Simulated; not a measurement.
# Au2La2Mg4, r2SCAN: a self-consistent calculation at fixed positions

Program: an electronic-structure code (development build), plane waves with its own PAW datasets. The cell is strained, with displaced atoms. It was generated, and needn't be a real material.

## Input

Lengths are in Å, energies in eV and positions fractional. Keys for the starting density, mixing and convergence are left out.

```yaml
crystal:
  lattice:
    - [4.522122, 0.05227, 0.052054]
    - [2.199675, -5.249919, 0.018842]
    - [-0.093249, -0.010959, -8.250225]
  atoms:
    - { symbol: Au, position: [0.81887, 0.422042, 0.722061] }
    - { symbol: Au, position: [0.26594, 0.507863, 0.277088] }
    - { symbol: La, position: [0.057798, 0.868297, 0.759523] }
    - { symbol: La, position: [0.954842, 0.086239, 0.277833] }
    - { symbol: Mg, position: [0.336341, 0.340208, 0.950419] }
    - { symbol: Mg, position: [0.656816, 0.705379, 0.424227] }
    - { symbol: Mg, position: [0.701192, 0.680344, 0.040369] }
    - { symbol: Mg, position: [0.309615, 0.306527, 0.570532] }
kpoints:
  mp_grid: { grid: [4, 4, 3], shift: [0.0, 0.5, 0.5] }
magnetization:
  spin_polarized: false
scf:
  occupations: { method: fermi_dirac }
  lower_state_search: "off"
hamiltonian:
  pseudopotentials: { kind: paw }
  xc: r2scan
basis:
  ecutwfc: 500
```

## Result

- Free energy: -46565.5375 eV per cell, -5820.6922 eV per atom (its zero depends on the PAW datasets)
- Energy extrapolated to zero smearing: -46565.4596 eV per cell
- Valence electrons: 100
- k-points at the start of the run: 24
- Spin: not polarised

Electrons near each atom are the smooth valence density's integral over a sphere (radii in Å: Au 1.40, La 1.40, Mg 1.40). The spheres may overlap, only waves up to 11 Å⁻¹ are summed, and the values aren't ionic charges.

| Atom | Electrons |
|---|---|
| Au 1 | 18.01 |
| Au 2 | 17.98 |
| La 3 | 8.19 |
| La 4 | 8.18 |
| Mg 5 | 8.94 |
| Mg 6 | 9.02 |
| Mg 7 | 8.91 |
| Mg 8 | 9.17 |

Long-wave Fourier components of the smooth valence density, as its integral over the cell times exp(-iG·r), in electrons:

| h k l | d, Å | Re | Im |
|---|---|---|---|
| 0 0 1 | 8.249 | -6.00 | 0.35 |
| 0 1 0 | 5.275 | -32.5 | -4.39 |
| 0 1 1 | 4.449 | 11.8 | 2.57 |
| 0 1 -1 | 4.439 | -9.39 | 2.63 |
| 1 0 0 | 4.190 | 2.30 | -1.77 |
| 0 0 2 | 4.124 | -15.9 | 3.81 |
| 1 1 0 | 4.121 | -6.51 | 2.07 |
| 1 0 -1 | 3.769 | 11.5 | -5.82 |
| 1 1 -1 | 3.716 | -15.1 | 4.00 |
| 1 0 1 | 3.703 | -13.5 | 8.51 |
| 1 1 1 | 3.657 | 14.5 | 1.22 |
| 0 1 2 | 3.253 | 0.79 | 5.21 |
| 0 1 -2 | 3.245 | 13.0 | 3.60 |
| 1 0 -2 | 2.972 | -23.5 | 4.25 |

This state isn't known to be the ground state.
